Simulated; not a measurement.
# Hg2Cl8PdRb2, PBE: a self-consistent calculation at fixed positions

Program: an electronic-structure code (development build), plane waves with its own PAW datasets. The cell matches entry 1530145 of the Crystallography Open Database, at 1.009 times its volume per atom.

## Input

Lengths are in Å, energies in eV and positions fractional. Keys for the starting density, mixing and convergence are left out.

```yaml
crystal:
  lattice:
    - [5.748899, 3.424161, 0.0]
    - [5.748899, -3.424161, 0.0]
    - [3.371568, 0.0, -9.283465]
  atoms:
    - { symbol: Hg, position: [0.1336, 0.1336, 0.6018] }
    - { symbol: Hg, position: [0.8664, 0.8664, 0.3982] }
    - { symbol: Cl, position: [0.9191, 0.9191, 0.691] }
    - { symbol: Cl, position: [0.0809, 0.0809, 0.309] }
    - { symbol: Cl, position: [0.8981, 0.3693, 0.865] }
    - { symbol: Cl, position: [0.6307, 0.1019, 0.135] }
    - { symbol: Cl, position: [0.1019, 0.6307, 0.135] }
    - { symbol: Cl, position: [0.3693, 0.8981, 0.865] }
    - { symbol: Pd, position: [0.0, 0.0, 0.0] }
    - { symbol: Rb, position: [0.3732, 0.3732, 0.8335] }
    - { symbol: Rb, position: [0.6268, 0.6268, 0.1665] }
    - { symbol: Cl, position: [0.3472, 0.3472, 0.499] }
    - { symbol: Cl, position: [0.6528, 0.6528, 0.501] }
kpoints:
  mp_grid: { grid: [3, 3, 2], shift: [0.5, 0.5, 0.5] }
magnetization:
  spin_polarized: false
scf:
  occupations: { method: fermi_dirac }
  lower_state_search: "off"
hamiltonian:
  pseudopotentials: { kind: paw }
  xc: pbe
basis:
  ecutwfc: 420
```

## Result

- Free energy: -49783.7931 eV per cell, -3829.5225 eV per atom (its zero depends on the PAW datasets)
- Energy extrapolated to zero smearing: -49783.7929 eV per cell
- Valence electrons: 132
- k-points at the start of the run: 6
- Spin: not polarised

Electrons near each atom are the smooth valence density's integral over a sphere (radii in Å: Hg 1.40, Cl 1.28, Pd 1.40, Rb 1.40). The spheres may overlap, only waves up to 11 Å⁻¹ are summed, and the values aren't ionic charges.

| Atom | Electrons |
|---|---|
| Hg 1 | 18.57 |
| Hg 2 | 18.57 |
| Cl 3 | 6.22 |
| Cl 4 | 6.22 |
| Cl 5 | 6.25 |
| Cl 6 | 6.25 |
| Cl 7 | 6.25 |
| Cl 8 | 6.25 |
| Pd 9 | 17.41 |
| Rb 10 | 7.46 |
| Rb 11 | 7.46 |
| Cl 12 | 6.22 |
| Cl 13 | 6.22 |

Long-wave Fourier components of the smooth valence density, as its integral over the cell times exp(-iG·r), in electrons:

| h k l | d, Å | Re | Im |
|---|---|---|---|
| 0 0 1 | 9.284 | -5.49 | 0.00 |
| 0 1 0 | 5.785 | 34.0 | 0.00 |
| 1 0 0 | 5.785 | 34.0 | 0.00 |
| 1 1 1 | 5.569 | 35.1 | 0.00 |
| 1 1 0 | 5.404 | 11.1 | 0.00 |
| 0 1 1 | 5.370 | 15.7 | 0.00 |
| 1 0 1 | 5.370 | 15.7 | 0.00 |
| 0 0 2 | 4.642 | 17.9 | 0.00 |
| 0 1 -1 | 4.551 | -21.3 | 0.00 |
| 1 0 -1 | 4.551 | -21.3 | 0.00 |
| 1 1 2 | 4.326 | -7.83 | 0.00 |
| 1 1 -1 | 4.101 | 1.54 | 0.00 |
| 0 1 2 | 3.994 | 1.79 | 0.00 |
| 1 0 2 | 3.994 | 1.79 | 0.00 |

This state isn't known to be the ground state.
